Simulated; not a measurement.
# PBO4Na4Mg2Pb2, a composed functional: a self-consistent calculation at fixed positions

Program: an electronic-structure code (development build), plane waves with its own PAW datasets. The cell is a stack of two films. It was generated, and needn't be a real material.

## Input

Lengths are in Å, energies in eV and positions fractional. Keys for the starting density, mixing and convergence are left out.

```yaml
crystal:
  lattice:
    - [4.479455, -0.063033, -0.065544]
    - [2.18372, 4.132877, -0.110057]
    - [-0.213787, -0.283708, 15.031052]
  atoms:
    - { symbol: P, position: [0.313445, 0.319585, 0.162171] }
    - { symbol: B, position: [0.643469, 0.728994, 0.118057] }
    - { symbol: O, position: [0.741429, 0.762547, 0.049851] }
    - { symbol: O, position: [0.527386, 0.439688, 0.117687] }
    - { symbol: O, position: [0.353323, 0.974347, 0.147104] }
    - { symbol: O, position: [0.927735, 0.612987, 0.175698] }
    - { symbol: Na, position: [0.556978, 0.870429, 0.516786] }
    - { symbol: Na, position: [0.219683, 0.530492, 0.898036] }
    - { symbol: Na, position: [0.55418, 0.836596, 0.771054] }
    - { symbol: Na, position: [0.192811, 0.527568, 0.401103] }
    - { symbol: Mg, position: [0.908386, 0.173893, 0.264533] }
    - { symbol: Mg, position: [0.830995, 0.231976, 0.642625] }
    - { symbol: Pb, position: [0.546698, 0.867835, 0.271264] }
    - { symbol: Pb, position: [0.209121, 0.502728, 0.64968] }
kpoints:
  mp_grid: { grid: [5, 4, 2], shift: [0.5, 0.5, 0.5] }
magnetization:
  spin_polarized: false
scf:
  occupations: { method: fermi_dirac }
  lower_state_search: "off"
hamiltonian:
  pseudopotentials: { kind: paw }
  xc:
    exchange: { pbe: { weight: 1.0, kappa: 1.1, mu: 0.275 } }
    correlation: pbesol
basis:
  ecutwfc: 420
```

## Result

- Free energy: -37128.6610 eV per cell, -2652.0472 eV per atom (its zero depends on the PAW datasets)
- Energy extrapolated to zero smearing: -37128.5893 eV per cell
- Valence electrons: 116
- k-points at the start of the run: 20
- Spin: not polarised

Electrons near each atom are the smooth valence density's integral over a sphere (radii in Å: P 1.39, B 1.15, O 0.95, Na 1.40, Mg 1.40, Pb 1.40). The spheres may overlap, only waves up to 11 Å⁻¹ are summed, and the values aren't ionic charges.

| Atom | Electrons |
|---|---|
| P 1 | 8.21 |
| B 2 | 6.78 |
| O 3 | 6.07 |
| O 4 | 5.99 |
| O 5 | 6.24 |
| O 6 | 6.06 |
| Na 7 | 8.28 |
| Na 8 | 8.15 |
| Na 9 | 8.30 |
| Na 10 | 8.29 |
| Mg 11 | 9.20 |
| Mg 12 | 9.20 |
| Pb 13 | 12.65 |
| Pb 14 | 12.33 |

Long-wave Fourier components of the smooth valence density, as its integral over the cell times exp(-iG·r), in electrons:

| h k l | d, Å | Re | Im |
|---|---|---|---|
| 0 0 1 | 15.018 | -3.68 | -16.6 |
| 0 0 2 | 7.509 | -23.1 | -25.1 |
| 0 0 3 | 5.006 | -0.41 | 8.67 |
| 0 1 0 | 4.161 | -8.94 | 13.6 |
| 0 1 -1 | 4.050 | -5.15 | 15.4 |
| 1 0 0 | 3.990 | -11.9 | -1.03 |
| 0 1 1 | 3.971 | -0.88 | -3.46 |
| 1 1 0 | 3.897 | -20.1 | 2.94 |
| 1 0 -1 | 3.864 | -9.80 | -0.43 |
| 1 0 1 | 3.848 | 3.11 | 4.51 |
| 1 1 -1 | 3.812 | 7.08 | -7.08 |
| 0 0 4 | 3.755 | -9.93 | 5.73 |
| 1 1 1 | 3.732 | -11.8 | 5.02 |
| 0 1 -2 | 3.700 | -2.01 | 4.50 |

This state isn't known to be the ground state.
